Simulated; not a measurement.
# Nd4Pb2Zn10, r2SCAN: a self-consistent calculation at fixed positions

Program: an electronic-structure code (development build), plane waves with its own PAW datasets. The cell is strained, with displaced atoms. It was generated, and needn't be a real material.

## Input

Lengths are in Å, energies in eV and positions fractional. Keys for the starting density, mixing and convergence are left out.

```yaml
crystal:
  lattice:
    - [4.618251, -0.028618, 0.007687]
    - [2.362461, -8.505707, -0.019889]
    - [-0.015719, -0.02604, -9.454819]
  atoms:
    - { symbol: Nd, position: [0.792423, 0.395979, 0.707431] }
    - { symbol: Nd, position: [0.327031, 0.547577, 0.208489] }
    - { symbol: Nd, position: [0.985433, 0.064877, 0.957388] }
    - { symbol: Nd, position: [0.961254, 0.994392, 0.498357] }
    - { symbol: Pb, position: [0.439681, 0.097668, 0.749877] }
    - { symbol: Pb, position: [0.582864, 0.924505, 0.246471] }
    - { symbol: Zn, position: [0.172166, 0.638152, 0.854664] }
    - { symbol: Zn, position: [0.743494, 0.357177, 0.412989] }
    - { symbol: Zn, position: [0.898574, 0.34332, 0.097383] }
    - { symbol: Zn, position: [0.210811, 0.606141, 0.568028] }
    - { symbol: Zn, position: [0.400409, 0.316509, 0.989949] }
    - { symbol: Zn, position: [0.649048, 0.739742, 0.480873] }
    - { symbol: Zn, position: [0.670756, 0.683593, 0.993692] }
    - { symbol: Zn, position: [0.35708, 0.283058, 0.479542] }
    - { symbol: Zn, position: [0.613469, 0.777874, 0.779808] }
    - { symbol: Zn, position: [0.430322, 0.18212, 0.22192] }
kpoints:
  mp_grid: { grid: [4, 2, 2], shift: [0.0, 0.5, 0.0] }
magnetization:
  spin_polarized: false
scf:
  occupations: { method: gaussian, width: 0.1002 }
  lower_state_search: standard
hamiltonian:
  pseudopotentials: { kind: paw }
  xc: r2scan
basis:
  ecutwfc: 500
```

## Result

- Free energy: -86468.6706 eV per cell, -5404.2919 eV per atom (its zero depends on the PAW datasets)
- Energy extrapolated to zero smearing: -86468.4571 eV per cell
- Valence electrons: 204
- k-points at the start of the run: 8
- Spin: not polarised

Electrons near each atom are the smooth valence density's integral over a sphere (radii in Å: Nd 1.40, Pb 1.40, Zn 1.40). The spheres may overlap, only waves up to 11 Å⁻¹ are summed, and the values aren't ionic charges.

| Atom | Electrons |
|---|---|
| Nd 1 | 11.47 |
| Nd 2 | 11.49 |
| Nd 3 | 11.55 |
| Nd 4 | 11.46 |
| Pb 5 | 12.28 |
| Pb 6 | 12.33 |
| Zn 7 | 11.20 |
| Zn 8 | 11.47 |
| Zn 9 | 11.39 |
| Zn 10 | 11.17 |
| Zn 11 | 11.43 |
| Zn 12 | 11.20 |
| Zn 13 | 11.35 |
| Zn 14 | 11.42 |
| Zn 15 | 11.35 |
| Zn 16 | 11.67 |

Long-wave Fourier components of the smooth valence density, as its integral over the cell times exp(-iG·r), in electrons:

| h k l | d, Å | Re | Im |
|---|---|---|---|
| 0 0 1 | 9.455 | 0.19 | 2.83 |
| 0 1 0 | 8.491 | -11.4 | -11.5 |
| 0 1 1 | 6.335 | -17.7 | -4.29 |
| 0 1 -1 | 6.300 | 13.9 | -1.89 |
| 0 0 2 | 4.727 | 13.5 | 3.74 |
| 1 1 0 | 4.470 | -13.2 | 6.34 |
| 1 0 0 | 4.442 | -28.8 | 8.17 |
| 0 2 0 | 4.245 | -18.7 | -5.58 |
| 0 1 2 | 4.140 | -20.4 | 5.42 |
| 0 1 -2 | 4.121 | -2.17 | -12.8 |
| 1 1 -1 | 4.044 | -10.3 | -7.35 |
| 1 1 1 | 4.038 | 0.89 | -5.49 |
| 1 0 -1 | 4.028 | 0.38 | -13.0 |
| 1 0 1 | 4.013 | 3.03 | 7.66 |

This state isn't known to be the ground state.
